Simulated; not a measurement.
# Au2ZrIn, PBE: a self-consistent calculation at fixed positions

Program: an electronic-structure code (development build), plane waves with its own PAW datasets. The cell is a known structure type with other elements put in, then strained and with its atoms displaced. It was generated, and needn't be a real material.

## Input

Lengths are in Å, energies in eV and positions fractional. Keys for the starting density, mixing and convergence are left out.

```yaml
crystal:
  lattice:
    - [-0.003036, 3.259992, 3.212383]
    - [3.287799, -0.021959, 3.231305]
    - [3.262247, 3.253362, 0.003594]
  atoms:
    - { symbol: Au, position: [0.284124, 0.237462, 0.259416] }
    - { symbol: Au, position: [0.718096, 0.713198, 0.881352] }
    - { symbol: Zr, position: [0.055529, 0.962334, 0.920086] }
    - { symbol: In, position: [0.494616, 0.469581, 0.498235] }
kpoints:
  mp_grid: { grid: [5, 5, 5], shift: [0.5, 0.0, 0.5] }
magnetization:
  spin_polarized: false
scf:
  occupations: { method: fermi_dirac }
  lower_state_search: "off"
hamiltonian:
  pseudopotentials: { kind: paw }
  xc: pbe
basis:
  ecutwfc: 420
```

## Result

- Free energy: -36079.1163 eV per cell, -9019.7791 eV per atom (its zero depends on the PAW datasets)
- Energy extrapolated to zero smearing: -36079.0898 eV per cell
- Valence electrons: 63
- k-points at the start of the run: 63
- Spin: not polarised

Electrons near each atom are the smooth valence density's integral over a sphere (radii in Å: Au 1.40, Zr 1.40, In 1.40). The spheres may overlap, only waves up to 11 Å⁻¹ are summed, and the values aren't ionic charges.

| Atom | Electrons |
|---|---|
| Au 1 | 18.24 |
| Au 2 | 18.38 |
| Zr 3 | 10.47 |
| In 4 | 11.98 |

Long-wave Fourier components of the smooth valence density, as its integral over the cell times exp(-iG·r), in electrons:

| h k l | d, Å | Re | Im |
|---|---|---|---|
| 0 1 0 | 3.783 | -3.66 | -0.27 |
| 1 0 0 | 3.754 | -7.66 | -2.84 |
| 1 1 1 | 3.750 | -4.47 | 1.57 |
| 0 0 1 | 3.744 | 6.80 | -0.90 |
| 0 1 1 | 3.276 | -10.2 | 12.9 |
| 1 0 1 | 3.268 | -7.70 | 12.2 |
| 1 1 0 | 3.220 | -9.39 | -2.47 |
| 1 -1 0 | 2.324 | 26.4 | -5.98 |
| 1 2 1 | 2.304 | 25.7 | 2.29 |
| 1 1 2 | 2.304 | 19.4 | -5.82 |
| 0 1 -1 | 2.299 | 22.4 | 8.72 |
| 1 0 -1 | 2.289 | 21.3 | 3.17 |
| 2 1 1 | 2.288 | 25.9 | -3.43 |
| 0 2 1 | 1.981 | -5.77 | 1.24 |

This state isn't known to be the ground state.
